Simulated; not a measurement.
# Cr2O8V2, r2SCAN: a self-consistent calculation at fixed positions

Program: an electronic-structure code (development build), plane waves with its own PAW datasets. The cell matches entry 1537316 of the Crystallography Open Database, at 1.000 times its volume per atom.

## Input

Lengths are in Å, energies in eV and positions fractional. Keys for the starting density, mixing and convergence are left out.

```yaml
crystal:
  lattice:
    - [2.784, 4.104, 0.0]
    - [2.784, -4.104, 0.0]
    - [0.0, 0.0, -5.977]
  atoms:
    - { symbol: Cr, position: [0.0, 0.0, 0.0] }
    - { symbol: Cr, position: [0.0, 0.0, 0.5] }
    - { symbol: O, position: [0.241, 0.759, 0.974] }
    - { symbol: O, position: [0.759, 0.241, 0.474] }
    - { symbol: O, position: [0.759, 0.241, 0.026] }
    - { symbol: O, position: [0.241, 0.759, 0.526] }
    - { symbol: O, position: [0.726, 0.776, 0.75] }
    - { symbol: O, position: [0.274, 0.224, 0.25] }
    - { symbol: O, position: [0.776, 0.726, 0.25] }
    - { symbol: O, position: [0.224, 0.274, 0.75] }
    - { symbol: V, position: [0.355, 0.645, 0.75] }
    - { symbol: V, position: [0.645, 0.355, 0.25] }
kpoints:
  mp_grid: { grid: [4, 4, 3], shift: [0.5, 0.5, 0.5] }
magnetization:
  spin_polarized: false
scf:
  occupations: { method: fermi_dirac, width: 0.1188 }
  lower_state_search: "off"
hamiltonian:
  pseudopotentials: { kind: paw }
  xc: r2scan
basis:
  ecutwfc: 500
```

## Result

- Free energy: -17152.1408 eV per cell, -1429.3451 eV per atom (its zero depends on the PAW datasets)
- Energy extrapolated to zero smearing: -17151.8446 eV per cell
- Valence electrons: 102
- k-points at the start of the run: 12
- Spin: not polarised

Electrons near each atom are the smooth valence density's integral over a sphere (radii in Å: Cr 1.40, O 0.95, V 1.40). The spheres may overlap, only waves up to 11 Å⁻¹ are summed, and the values aren't ionic charges.

| Atom | Electrons |
|---|---|
| Cr 1 | 13.69 |
| Cr 2 | 13.69 |
| O 3 | 5.80 |
| O 4 | 5.80 |
| O 5 | 5.80 |
| O 6 | 5.80 |
| O 7 | 5.80 |
| O 8 | 5.80 |
| O 9 | 5.80 |
| O 10 | 5.80 |
| V 11 | 15.39 |
| V 12 | 15.39 |

Long-wave Fourier components of the smooth valence density, as its integral over the cell times exp(-iG·r), in electrons:

| h k l | d, Å | Re | Im |
|---|---|---|---|
| 0 1 0 | 4.608 | 11.4 | 0.00 |
| 1 0 0 | 4.608 | 11.4 | 0.00 |
| 1 -1 0 | 4.104 | 15.7 | 0.00 |
| 0 1 1 | 3.649 | -17.7 | 0.00 |
| 0 1 -1 | 3.649 | 17.7 | 0.00 |
| 1 0 1 | 3.649 | 17.7 | 0.00 |
| 1 0 -1 | 3.649 | -17.7 | 0.00 |
| 1 -1 1 | 3.383 | -22.5 | 0.00 |
| 1 -1 -1 | 3.383 | 22.5 | 0.00 |
| 0 0 2 | 2.989 | 1.02 | 0.00 |
| 1 1 0 | 2.784 | 32.9 | 0.00 |
| 0 1 2 | 2.507 | 25.8 | 0.00 |
| 0 1 -2 | 2.507 | 25.8 | 0.00 |
| 1 0 2 | 2.507 | 25.8 | 0.00 |

This state isn't known to be the ground state.
